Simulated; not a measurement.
# Sr2MoFeO6, PBE: a self-consistent calculation at fixed positions

Program: an electronic-structure code (development build), plane waves with its own PAW datasets. The cell is strained, with displaced atoms. It was generated, and needn't be a real material.

## Input

Lengths are in Å, energies in eV and positions fractional. Keys for the starting density, mixing and convergence are left out.

```yaml
crystal:
  lattice:
    - [0.043015, 5.348971, -0.065597]
    - [5.406816, 0.043015, -0.027932]
    - [2.744732, 2.742533, -4.085349]
  atoms:
    - { symbol: Sr, position: [0.737631, 0.234604, 0.522373] }
    - { symbol: Sr, position: [0.24458, 0.734046, 0.51957] }
    - { symbol: Mo, position: [0.504777, 0.497276, 0.996426] }
    - { symbol: Fe, position: [0.996033, 0.989504, 0.967119] }
    - { symbol: O, position: [0.24816, 0.238736, 0.498218] }
    - { symbol: O, position: [0.749183, 0.764395, 0.504339] }
    - { symbol: O, position: [0.253562, 0.221998, 0.011525] }
    - { symbol: O, position: [0.243372, 0.727572, 0.03109] }
    - { symbol: O, position: [0.738203, 0.707064, 0.012487] }
    - { symbol: O, position: [0.750448, 0.290912, 0.009203] }
kpoints:
  mp_grid: { grid: [4, 4, 5], shift: [0.5, 0.0, 0.0] }
magnetization:
  spin_polarized: false
scf:
  occupations: { method: fermi_dirac }
  lower_state_search: "off"
hamiltonian:
  pseudopotentials: { kind: paw }
  xc: pbe
basis:
  ecutwfc: 420
```

## Result

- Free energy: -19935.1732 eV per cell, -1993.5173 eV per atom (its zero depends on the PAW datasets)
- Energy extrapolated to zero smearing: -19935.1511 eV per cell
- Valence electrons: 86
- k-points at the start of the run: 40
- Spin: not polarised

Electrons near each atom are the smooth valence density's integral over a sphere (radii in Å: Sr 1.40, Mo 1.40, Fe 1.40, O 0.95). The spheres may overlap, only waves up to 11 Å⁻¹ are summed, and the values aren't ionic charges.

| Atom | Electrons |
|---|---|
| Sr 1 | 8.08 |
| Sr 2 | 8.08 |
| Mo 3 | 14.53 |
| Fe 4 | 16.33 |
| O 5 | 5.75 |
| O 6 | 5.69 |
| O 7 | 5.70 |
| O 8 | 5.78 |
| O 9 | 5.88 |
| O 10 | 5.88 |

Long-wave Fourier components of the smooth valence density, as the integral over the cell of the density times exp(-iG·r), in electrons:

| h k l | d, Å | Re | Im |
|---|---|---|---|
| 0 1 1 | 4.513 | -0.03 | 3.40 |
| 1 0 1 | 4.508 | 1.81 | 3.16 |
| 0 1 0 | 4.472 | 1.49 | 0.69 |
| 1 0 0 | 4.411 | 2.74 | 0.54 |
| 0 0 1 | 4.038 | 20.1 | 2.54 |
| 1 1 1 | 3.832 | 19.6 | 0.07 |
| 1 -1 0 | 3.772 | 20.2 | -3.01 |
| 1 1 2 | 2.813 | 16.2 | 1.46 |
| 1 -1 1 | 2.770 | 17.3 | -1.79 |
| 1 1 0 | 2.747 | 17.4 | -0.23 |
| 1 -1 -1 | 2.743 | 17.2 | -5.37 |
| 0 2 1 | 2.703 | 17.7 | 3.14 |
| 2 0 1 | 2.674 | 16.6 | 3.29 |
| 1 0 2 | 2.428 | 2.20 | 4.43 |

This state isn't known to be the ground state. Spin polarisation was switched off, and a magnetic state may lie much lower.
